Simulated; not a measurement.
# Cl2F2Ti2, a composed functional: a self-consistent calculation at fixed positions

Program: an electronic-structure code (development build), plane waves with its own PAW datasets. The cell is a known structure type with other elements put in, at an estimated volume. It was generated, and needn't be a real material.

## Input

Lengths are in Å, energies in eV and positions fractional. Keys for the starting density, mixing and convergence are left out.

```yaml
crystal:
  lattice:
    - [3.97891441, 0.0, 0.0]
    - [0.0, 3.2926857, 0.0]
    - [0.0, 0.0, 7.88607343]
  atoms:
    - { symbol: Cl, position: [0.0, 0.0, 0.33] }
    - { symbol: Cl, position: [0.5, 0.5, 0.67] }
    - { symbol: F, position: [0.0, 0.0, 0.95] }
    - { symbol: F, position: [0.5, 0.5, 0.05] }
    - { symbol: Ti, position: [0.0, 0.5, 0.1] }
    - { symbol: Ti, position: [0.5, 0.0, 0.9] }
kpoints:
  mp_grid: { grid: [5, 6, 3], shift: [0.5, 0.0, 0.5] }
magnetization:
  spin_polarized: false
scf:
  occupations: { method: fermi_dirac }
  lower_state_search: "off"
hamiltonian:
  pseudopotentials: { kind: paw }
  xc: { exchange: { b88: 0.22, rpw86: 0.78 }, correlation: pbesol }
basis:
  ecutwfc: 420
```

## Result

- Free energy: -8868.7421 eV per cell, -1478.1237 eV per atom (its zero depends on the PAW datasets)
- Energy extrapolated to zero smearing: -8868.6720 eV per cell
- Valence electrons: 52
- k-points at the start of the run: 24
- Spin: not polarised

Electrons near each atom are the smooth valence density's integral over a sphere (radii in Å: Cl 1.28, F 0.96, Ti 1.40). The spheres may overlap, only waves up to 11 Å⁻¹ are summed, and the values aren't ionic charges.

| Atom | Electrons |
|---|---|
| Cl 1 | 6.25 |
| Cl 2 | 6.25 |
| F 3 | 6.86 |
| F 4 | 6.86 |
| Ti 5 | 11.42 |
| Ti 6 | 11.42 |

Long-wave Fourier components of the smooth valence density, as its integral over the cell times exp(-iG·r), in electrons:

| h k l | d, Å | Re | Im |
|---|---|---|---|
| 0 0 1 | 7.886 | 24.2 | 0.00 |
| 0 0 2 | 3.943 | 9.98 | 0.00 |
| 1 0 1 | 3.552 | 0.00 | -13.7 |
| 1 0 -1 | 3.552 | 0.00 | 13.7 |
| 0 1 1 | 3.038 | 0.00 | 5.69 |
| 0 1 -1 | 3.038 | 0.00 | -5.69 |
| 1 0 2 | 2.801 | 0.00 | -1.93 |
| 1 0 -2 | 2.801 | 0.00 | 1.93 |
| 0 0 3 | 2.629 | 7.56 | 0.00 |
| 1 1 0 | 2.537 | 2.28 | 0.00 |
| 1 -1 0 | 2.537 | 2.28 | 0.00 |
| 0 1 2 | 2.527 | 0.00 | 22.2 |
| 0 1 -2 | 2.527 | 0.00 | -22.2 |
| 1 1 1 | 2.415 | -3.10 | 0.00 |

This state isn't known to be the ground state.
